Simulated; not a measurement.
# ScS2Cu, a composed functional: a self-consistent calculation at fixed positions

Program: an electronic-structure code (development build), plane waves with its own PAW datasets. The cell is a known structure type with other elements put in, at an estimated volume. It was generated, and needn't be a real material.

## Input

Lengths are in Å, energies in eV and positions fractional. Keys for the starting density, mixing and convergence are left out.

```yaml
crystal:
  lattice:
    - [1.88166643, 3.25913598, 0.0]
    - [-1.88166643, 3.25913598, 0.0]
    - [-1.88166643, 1.0863746, 6.666827]
  atoms:
    - { symbol: Sc, position: [0.5, 0.0, 0.5] }
    - { symbol: S, position: [0.1052, 0.7896, 0.3156] }
    - { symbol: S, position: [0.8948, 0.2104, 0.6844] }
    - { symbol: Cu, position: [0.0, 0.0, 0.0], spin: 1.0 }
kpoints:
  mp_grid: { grid: [3, 4, 2], shift: [0, 0, 0] }
magnetization:
  spin_polarized: true
scf:
  occupations: { method: cold, width: 0.1186 }
hamiltonian:
  pseudopotentials: { kind: paw }
  xc: { preset: r2scan0, exx: 0.193 }
basis:
  ecutwfc: 500
```

## Result

The hybrid ran on the mesh above. Its free energy and density were then corrected to a 6×6×3 mesh, by adding the change that an r2SCAN run showed between the two meshes.

- Free energy: -10586.6004 eV per cell, -2646.6501 eV per atom (its zero depends on the PAW datasets)
- Valence electrons: 42
- Spin: collinear, with every site's spin moment under 0.01 μB

Electrons near each atom are the smooth valence density's integral over a sphere (radii in Å: Sc 1.40, S 1.32, Cu 1.40). The spheres may overlap, only waves up to 11 Å⁻¹ are summed, and the values aren't ionic charges.

| Atom | Electrons |
|---|---|
| Sc 1 | 9.68 |
| S 2 | 5.66 |
| S 3 | 5.66 |
| Cu 4 | 18.75 |

Long-wave Fourier components of the smooth valence density, as the integral over the cell of the density times exp(-iG·r), in electrons:

| h k l | d, Å | Re | Im |
|---|---|---|---|
| 0 0 1 | 6.667 | 4.26 | 0.00 |
| 0 0 2 | 3.333 | 17.7 | 0.00 |
| 1 1 0 | 3.217 | 13.2 | 0.00 |
| 0 1 1 | 3.217 | 13.2 | 0.00 |
| 1 0 0 | 3.217 | 13.2 | 0.00 |
| 0 1 0 | 3.099 | 22.6 | 0.00 |
| 1 1 1 | 3.099 | 22.6 | 0.00 |
| 1 0 -1 | 3.099 | 22.6 | 0.00 |
| 0 1 2 | 2.730 | 15.8 | 0.00 |
| 1 0 1 | 2.730 | 15.8 | 0.00 |
| 1 1 -1 | 2.730 | 15.8 | 0.00 |
| 0 1 -1 | 2.527 | 4.37 | 0.00 |
| 1 1 2 | 2.527 | 4.37 | 0.00 |
| 1 0 -2 | 2.527 | 4.37 | 0.00 |

This state isn't known to be the ground state.
